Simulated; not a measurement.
# O4Ti2Li2, r2SCAN: a self-consistent calculation at fixed positions

Program: an electronic-structure code (development build), plane waves with its own PAW datasets. The cell is a known structure type with other elements put in, at an estimated volume. It was generated, and needn't be a real material.

## Input

Lengths are in Å, energies in eV and positions fractional. Keys for the starting density, mixing and convergence are left out.

```yaml
crystal:
  lattice:
    - [0.0, 5.04481747, 0.0]
    - [2.91263291, 0.0, 0.0]
    - [0.0, -1.68160616, 4.8468021]
  atoms:
    - { symbol: O, position: [0.2268, 0.0, 0.6804], spin: 0.0 }
    - { symbol: O, position: [0.7268, 0.5, 0.6804], spin: 0.0 }
    - { symbol: O, position: [0.2732, 0.5, 0.3196], spin: 0.0 }
    - { symbol: O, position: [0.7732, 0.0, 0.3196], spin: 0.0 }
    - { symbol: Ti, position: [0.0, 0.0, 0.0], spin: 1.0 }
    - { symbol: Ti, position: [0.5, 0.5, 0.0], spin: 1.0 }
    - { symbol: Li, position: [0.0, 0.5, 0.5], spin: 0.0 }
    - { symbol: Li, position: [0.5, 0.0, 0.5], spin: 0.0 }
kpoints:
  mp_grid: { grid: [4, 6, 4], shift: [0.5, 0.0, 0.0] }
magnetization:
  spin_polarized: true
scf:
  occupations: { method: cold, width: 0.1631 }
hamiltonian:
  pseudopotentials: { kind: paw }
  xc: r2scan
basis:
  ecutwfc: 500
```

## Result

- Free energy: -7699.8297 eV per cell, -962.4787 eV per atom (its zero depends on the PAW datasets)
- Energy extrapolated to zero smearing: -7699.8323 eV per cell
- Valence electrons: 54
- k-points at the start of the run: 32
- Spin: collinear
- Total spin moment of the cell: about 1.6 μB

Electrons near each atom are the smooth valence density's integral over a sphere (radii in Å: O 0.95, Ti 1.40, Li 1.40). The spheres may overlap, only waves up to 11 Å⁻¹ are summed, and the values aren't ionic charges. The spin moments are the program's own, from other spheres that don't overlap.

| Atom | Electrons | Spin moment, μB |
|---|---|---|
| O 1 | 5.65 | 0.02 |
| O 2 | 5.65 | 0.02 |
| O 3 | 5.65 | 0.02 |
| O 4 | 5.65 | 0.02 |
| Ti 5 | 10.84 | 0.54 |
| Ti 6 | 10.84 | 0.54 |
| Li 7 | 4.99 | 0.00 |
| Li 8 | 4.99 | 0.00 |

Long-wave Fourier components of the smooth valence density, as the integral over the cell of the density times exp(-iG·r), in electrons:

| h k l | d, Å | Re | Im |
|---|---|---|---|
| 0 0 1 | 4.847 | 4.90 | 0.00 |
| 1 1 0 | 2.485 | 11.0 | 0.00 |
| 1 -1 0 | 2.485 | 11.0 | 0.00 |
| 2 0 -1 | 2.485 | 11.0 | 0.00 |
| 0 0 2 | 2.423 | 5.54 | 0.00 |
| 1 1 -1 | 2.383 | 0.82 | 0.00 |
| 1 -1 -1 | 2.383 | 0.82 | 0.00 |
| 2 0 0 | 2.383 | 0.82 | 0.00 |
| 1 1 1 | 2.072 | 23.8 | 0.00 |
| 1 -1 1 | 2.072 | 23.8 | 0.00 |
| 2 0 -2 | 2.072 | 23.8 | 0.00 |
| 1 1 -2 | 1.905 | 13.5 | 0.00 |
| 1 -1 -2 | 1.905 | 13.5 | 0.00 |
| 2 0 1 | 1.905 | 13.5 | 0.00 |

This state isn't known to be the ground state.
